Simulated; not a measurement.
# Br8Pa2, r2SCAN: a self-consistent calculation at fixed positions

Program: an electronic-structure code (development build), plane waves with its own PAW datasets. The cell is strained, with displaced atoms. It was generated, and needn't be a real material.

## Input

Lengths are in Å, energies in eV and positions fractional. Keys for the starting density, mixing and convergence are left out.

```yaml
crystal:
  lattice:
    - [-4.363853, 4.455407, 4.012666]
    - [4.334303, -4.366629, 3.881444]
    - [4.285858, 4.288634, -3.914215]
  atoms:
    - { symbol: Br, position: [0.314637, 0.762998, 0.579707] }
    - { symbol: Br, position: [0.747212, 0.741675, 0.40029] }
    - { symbol: Br, position: [0.725767, 0.718257, 0.913114] }
    - { symbol: Br, position: [0.835819, 0.377384, 0.078035] }
    - { symbol: Br, position: [0.643542, 0.186844, 0.442516] }
    - { symbol: Br, position: [0.194743, 0.632313, 0.96866] }
    - { symbol: Br, position: [0.274641, 0.25536, 0.108807] }
    - { symbol: Br, position: [0.203818, 0.268943, 0.496387] }
    - { symbol: Pa, position: [0.146319, 0.879565, 0.250696] }
    - { symbol: Pa, position: [0.875209, 0.078805, 0.752403] }
kpoints:
  mp_grid: { grid: [3, 3, 3], shift: [0.0, 0.0, 0.5] }
magnetization:
  spin_polarized: false
scf:
  occupations: { method: fermi_dirac }
  lower_state_search: "off"
hamiltonian:
  pseudopotentials: { kind: paw }
  xc: r2scan
basis:
  ecutwfc: 500
```

## Result

- Free energy: -49671.8995 eV per cell, -4967.1900 eV per atom (its zero depends on the PAW datasets)
- Energy extrapolated to zero smearing: -49671.6473 eV per cell
- Valence electrons: 82
- k-points at the start of the run: 14
- Spin: not polarised

Electrons near each atom are the smooth valence density's integral over a sphere (radii in Å: Br 1.40, Pa 1.40). The spheres may overlap, only waves up to 11 Å⁻¹ are summed, and the values aren't ionic charges.

| Atom | Electrons |
|---|---|
| Br 1 | 6.12 |
| Br 2 | 6.26 |
| Br 3 | 6.15 |
| Br 4 | 6.19 |
| Br 5 | 6.14 |
| Br 6 | 6.29 |
| Br 7 | 6.20 |
| Br 8 | 6.21 |
| Pa 9 | 9.73 |
| Pa 10 | 9.67 |

Long-wave Fourier components of the smooth valence density, as its integral over the cell times exp(-iG·r), in electrons:

| h k l | d, Å | Re | Im |
|---|---|---|---|
| 1 -1 0 | 6.193 | 2.26 | 1.69 |
| 0 0 1 | 6.083 | -0.63 | -4.96 |
| 1 0 0 | 5.924 | 11.3 | -1.80 |
| 1 0 -1 | 5.842 | 16.8 | 0.74 |
| 0 1 0 | 5.800 | 7.79 | 2.52 |
| 0 1 -1 | 5.794 | -10.2 | 0.07 |
| 1 -1 1 | 4.371 | -17.5 | -1.20 |
| 1 -1 -1 | 4.309 | 16.2 | -2.14 |
| 1 1 -1 | 3.946 | 1.03 | -5.21 |
| 2 -1 0 | 3.549 | -2.27 | 3.96 |
| 2 -1 -1 | 3.514 | 5.70 | -2.89 |
| 1 0 1 | 3.498 | -1.78 | 0.55 |
| 1 -2 1 | 3.483 | -4.42 | 2.42 |
| 1 -2 0 | 3.469 | -1.28 | 1.42 |

This state isn't known to be the ground state.
